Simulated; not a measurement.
# PrTe, r2SCAN: a self-consistent calculation at fixed positions

Program: an electronic-structure code (development build), plane waves with its own PAW datasets. The cell is a known structure type with other elements put in, at an estimated volume. It was generated, and needn't be a real material.

## Input

Lengths are in Å, energies in eV and positions fractional. Keys for the starting density, mixing and convergence are left out.

```yaml
crystal:
  lattice:
    - [0.0, 3.099229, 3.099229]
    - [3.099229, 0.0, 3.099229]
    - [3.099229, 3.099229, 0.0]
  atoms:
    - { symbol: Pr, position: [0.0, 0.0, 0.0] }
    - { symbol: Te, position: [0.5, 0.5, 0.5] }
kpoints:
  mp_grid: { grid: [5, 5, 5], shift: [0.0, 0.0, 0.0] }
magnetization:
  spin_polarized: false
scf:
  occupations: { method: fermi_dirac }
  lower_state_search: standard
hamiltonian:
  pseudopotentials: { kind: paw }
  xc: r2scan
basis:
  ecutwfc: 500
```

## Result

- Free energy: -13945.5599 eV per cell, -6972.7799 eV per atom (its zero depends on the PAW datasets)
- Energy extrapolated to zero smearing: -13945.3983 eV per cell
- Valence electrons: 29
- k-points at the start of the run: 63 (the crystal's symmetry wasn't imposed)
- Spin: not polarised

Electrons near each atom are the smooth valence density's integral over a sphere (radii in Å: Pr 1.40, Te 1.40). The spheres may overlap, only waves up to 11 Å⁻¹ are summed, and the values aren't ionic charges.

| Atom | Electrons |
|---|---|
| Pr 1 | 10.46 |
| Te 2 | 14.35 |

Long-wave Fourier components of the smooth valence density, as its integral over the cell times exp(-iG·r), in electrons:

| h k l | d, Å | Re | Im |
|---|---|---|---|
| 0 0 1 | 3.579 | -3.88 | 0.00 |
| 0 1 0 | 3.579 | -3.87 | 0.00 |
| 1 0 0 | 3.579 | -3.88 | 0.00 |
| 1 1 1 | 3.579 | -3.88 | 0.00 |
| 0 1 1 | 3.099 | 15.5 | 0.00 |
| 1 0 1 | 3.099 | 15.5 | 0.00 |
| 1 1 0 | 3.099 | 15.5 | 0.00 |
| 0 1 -1 | 2.192 | 9.86 | 0.00 |
| 1 0 -1 | 2.192 | 9.87 | 0.00 |
| 1 1 2 | 2.192 | 9.87 | 0.00 |
| 1 -1 0 | 2.192 | 9.86 | 0.00 |
| 1 2 1 | 2.192 | 9.86 | 0.00 |
| 2 1 1 | 2.192 | 9.87 | 0.00 |
| 0 1 2 | 1.869 | -3.40 | 0.00 |

This state isn't known to be the ground state.
